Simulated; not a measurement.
# Ni2Cr4O8, a composed functional: a self-consistent calculation at fixed positions

Program: an electronic-structure code (development build), plane waves with its own PAW datasets. The cell is a known structure type with other elements put in, at an estimated volume. It was generated, and needn't be a real material.

## Input

Lengths are in Å, energies in eV and positions fractional. Keys for the starting density, mixing and convergence are left out.

```yaml
crystal:
  lattice:
    - [0.0, 4.06491123, 4.06491123]
    - [4.06491123, 0.0, 4.06491123]
    - [4.06491123, 4.06491123, 0.0]
  atoms:
    - { symbol: Ni, position: [0.125, 0.125, 0.125] }
    - { symbol: Ni, position: [0.875, 0.875, 0.875] }
    - { symbol: Cr, position: [0.5, 0.5, 0.5] }
    - { symbol: Cr, position: [0.0, 0.5, 0.5] }
    - { symbol: Cr, position: [0.5, 0.5, 0.0] }
    - { symbol: Cr, position: [0.5, 0.0, 0.5] }
    - { symbol: O, position: [0.2676, 0.2676, 0.2676] }
    - { symbol: O, position: [0.3028, 0.7324, 0.7324] }
    - { symbol: O, position: [0.2676, 0.2676, 0.6972] }
    - { symbol: O, position: [0.7324, 0.3028, 0.7324] }
    - { symbol: O, position: [0.6972, 0.2676, 0.2676] }
    - { symbol: O, position: [0.7324, 0.7324, 0.7324] }
    - { symbol: O, position: [0.2676, 0.6972, 0.2676] }
    - { symbol: O, position: [0.7324, 0.7324, 0.3028] }
kpoints:
  mp_grid: { grid: [4, 4, 4], shift: [0.0, 0.0, 0.0] }
magnetization:
  spin_polarized: false
scf:
  occupations: { method: fermi_dirac, width: 0.1498 }
  lower_state_search: "off"
hamiltonian:
  pseudopotentials: { kind: paw }
  xc: { exchange: rpw86, correlation: lda }
basis:
  ecutwfc: 420
```

## Result

- Free energy: -30147.2791 eV per cell, -2153.3771 eV per atom (its zero depends on the PAW datasets)
- Energy extrapolated to zero smearing: -30146.5768 eV per cell
- Valence electrons: 140
- k-points at the start of the run: 8
- Spin: not polarised

Electrons near each atom are the smooth valence density's integral over a sphere (radii in Å: Ni 1.38, Cr 1.40, O 0.95). The spheres may overlap, only waves up to 11 Å⁻¹ are summed, and the values aren't ionic charges.

| Atom | Electrons |
|---|---|
| Ni 1 | 17.67 |
| Ni 2 | 17.67 |
| Cr 3 | 14.91 |
| Cr 4 | 14.91 |
| Cr 5 | 14.91 |
| Cr 6 | 14.91 |
| O 7 | 5.86 |
| O 8 | 5.86 |
| O 9 | 5.86 |
| O 10 | 5.86 |
| O 11 | 5.86 |
| O 12 | 5.86 |
| O 13 | 5.86 |
| O 14 | 5.86 |

Long-wave Fourier components of the smooth valence density, as its integral over the cell times exp(-iG·r), in electrons:

| h k l | d, Å | Re | Im |
|---|---|---|---|
| 0 0 1 | 4.694 | -7.72 | 0.00 |
| 0 1 0 | 4.694 | -7.72 | 0.00 |
| 1 0 0 | 4.694 | -7.72 | 0.00 |
| 1 1 1 | 4.694 | 7.72 | 0.00 |
| 0 1 -1 | 2.874 | 28.3 | 0.00 |
| 1 0 -1 | 2.874 | 28.3 | 0.00 |
| 1 1 2 | 2.874 | -28.3 | 0.00 |
| 1 -1 0 | 2.874 | 28.3 | 0.00 |
| 1 2 1 | 2.874 | -28.3 | 0.00 |
| 2 1 1 | 2.874 | -28.3 | 0.00 |
| 0 1 2 | 2.451 | -31.6 | 0.00 |
| 0 2 1 | 2.451 | -31.6 | 0.00 |
| 1 0 2 | 2.451 | -31.6 | 0.00 |
| 1 1 -1 | 2.451 | 31.6 | 0.00 |

This state isn't known to be the ground state.
